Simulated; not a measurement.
# Ge4Sm4, PBE: a self-consistent calculation at fixed positions

Program: an electronic-structure code (development build), plane waves with its own PAW datasets. The cell is a known structure type with other elements put in, at an estimated volume. It was generated, and needn't be a real material.

## Input

Lengths are in Å, energies in eV and positions fractional. Keys for the starting density, mixing and convergence are left out.

```yaml
crystal:
  lattice:
    - [4.4782768, 0.0, 0.0]
    - [2.2391384, -6.76112776, 0.0]
    - [0.0, 0.0, -6.62557163]
  atoms:
    - { symbol: Ge, position: [0.40206, 0.19588, 0.44428], spin: 0.0 }
    - { symbol: Ge, position: [0.59794, 0.80412, 0.94428], spin: 0.0 }
    - { symbol: Ge, position: [0.59794, 0.80412, 0.55572], spin: 0.0 }
    - { symbol: Ge, position: [0.40206, 0.19588, 0.05572], spin: 0.0 }
    - { symbol: Sm, position: [0.04827, 0.90346, 0.25], spin: 5.0 }
    - { symbol: Sm, position: [0.95173, 0.09654, 0.75], spin: 5.0 }
    - { symbol: Sm, position: [0.22565, 0.5487, 0.75], spin: 5.0 }
    - { symbol: Sm, position: [0.77435, 0.4513, 0.25], spin: 5.0 }
kpoints:
  mp_grid: { grid: [4, 3, 3], shift: [0.0, 0.0, 0.0] }
magnetization:
  spin_polarized: true
scf:
  occupations: { method: gaussian, width: 0.0112 }
hamiltonian:
  pseudopotentials: { kind: paw }
  xc: pbe
basis:
  ecutwfc: 420
```

## Result

- Free energy: -50163.8138 eV per cell, -6270.4767 eV per atom (its zero depends on the PAW datasets)
- Energy extrapolated to zero smearing: -50163.8132 eV per cell
- Valence electrons: 120
- k-points at the start of the run: 19 (the crystal's symmetry wasn't imposed)
- Spin: collinear
- Total spin moment of the cell: about 23.9 μB

Electrons near each atom are the smooth valence density's integral over a sphere (radii in Å: Ge 1.40, Sm 1.40). The spheres may overlap, only waves up to 11 Å⁻¹ are summed, and the values aren't ionic charges. The spin moments are the program's own, from other spheres that don't overlap.

| Atom | Electrons | Spin moment, μB |
|---|---|---|
| Ge 1 | 13.01 | -0.03 |
| Ge 2 | 13.01 | -0.03 |
| Ge 3 | 13.01 | -0.03 |
| Ge 4 | 13.01 | -0.03 |
| Sm 5 | 13.82 | 5.62 |
| Sm 6 | 13.82 | 5.62 |
| Sm 7 | 13.79 | 5.67 |
| Sm 8 | 13.79 | 5.67 |

Long-wave Fourier components of the smooth valence density, as its integral over the cell times exp(-iG·r), in electrons:

| h k l | d, Å | Re | Im |
|---|---|---|---|
| 0 1 0 | 6.761 | 13.6 | 0.00 |
| 0 1 1 | 4.732 | -8.91 | 0.00 |
| 0 1 -1 | 4.732 | 8.91 | 0.00 |
| 1 0 0 | 4.251 | -12.0 | 0.00 |
| 1 1 0 | 4.251 | -12.0 | 0.00 |
| 1 0 1 | 3.578 | 5.65 | 0.00 |
| 1 0 -1 | 3.578 | -5.65 | 0.00 |
| 1 1 1 | 3.578 | -5.65 | 0.00 |
| 1 1 -1 | 3.578 | 5.65 | 0.00 |
| 0 2 0 | 3.381 | -9.78 | 0.00 |
| 0 0 2 | 3.313 | -6.51 | 0.00 |
| 1 2 0 | 3.177 | 14.1 | 0.00 |
| 1 -1 0 | 3.177 | 14.1 | 0.00 |
| 0 2 1 | 3.011 | 18.2 | 0.00 |

This state isn't known to be the ground state. An open f shell has many self-consistent states, and a run often ends in a higher one.
